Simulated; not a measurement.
# Mn2V2Bi2, r2SCAN: a self-consistent calculation at fixed positions

Program: an electronic-structure code (development build), plane waves with its own PAW datasets. The cell is a known structure type with other elements put in, at an estimated volume. It was generated, and needn't be a real material.

## Input

Lengths are in Å, energies in eV and positions fractional. Keys for the starting density, mixing and convergence are left out.

```yaml
crystal:
  lattice:
    - [3.95281, 0.0, 0.0]
    - [0.0, 3.95281, 0.0]
    - [0.0, 0.0, 6.885027]
  atoms:
    - { symbol: Mn, position: [0.0, 0.5, 0.351] }
    - { symbol: Mn, position: [0.5, 0.0, 0.649] }
    - { symbol: V, position: [0.0, 0.0, 0.0] }
    - { symbol: V, position: [0.5, 0.5, 0.0] }
    - { symbol: Bi, position: [0.0, 0.5, 0.727] }
    - { symbol: Bi, position: [0.5, 0.0, 0.273] }
kpoints:
  mp_grid: { grid: [5, 5, 3], shift: [0.5, 0.5, 0.5] }
magnetization:
  spin_polarized: false
scf:
  occupations: { method: fermi_dirac, width: 0.1235 }
  lower_state_search: "off"
hamiltonian:
  pseudopotentials: { kind: paw }
  xc: r2scan
basis:
  ecutwfc: 500
```

## Result

- Free energy: -38458.8092 eV per cell, -6409.8015 eV per atom (its zero depends on the PAW datasets)
- Energy extrapolated to zero smearing: -38458.6026 eV per cell
- Valence electrons: 86
- k-points at the start of the run: 12
- Spin: not polarised

Electrons near each atom are the smooth valence density's integral over a sphere (radii in Å: Mn 1.40, V 1.40, Bi 1.40). The spheres may overlap, only waves up to 11 Å⁻¹ are summed, and the values aren't ionic charges.

| Atom | Electrons |
|---|---|
| Mn 1 | 14.31 |
| Mn 2 | 14.31 |
| V 3 | 12.20 |
| V 4 | 12.20 |
| Bi 5 | 13.20 |
| Bi 6 | 13.20 |

Long-wave Fourier components of the smooth valence density, as its integral over the cell times exp(-iG·r), in electrons:

| h k l | d, Å | Re | Im |
|---|---|---|---|
| 0 0 1 | 6.885 | 3.39 | 0.00 |
| 0 0 2 | 3.442 | -5.74 | 0.00 |
| 0 1 1 | 3.428 | 0.00 | 0.32 |
| 0 1 -1 | 3.428 | 0.00 | -0.32 |
| 1 0 1 | 3.428 | 0.00 | -0.32 |
| 1 0 -1 | 3.428 | 0.00 | 0.32 |
| 1 1 0 | 2.795 | -18.8 | 0.00 |
| 1 -1 0 | 2.795 | -18.8 | 0.00 |
| 0 1 2 | 2.596 | 0.00 | -14.1 |
| 0 1 -2 | 2.596 | 0.00 | 14.1 |
| 1 0 2 | 2.596 | 0.00 | 14.1 |
| 1 0 -2 | 2.596 | 0.00 | -14.1 |
| 1 1 1 | 2.590 | 27.8 | 0.00 |
| 1 1 -1 | 2.590 | 27.8 | 0.00 |

This state isn't known to be the ground state.
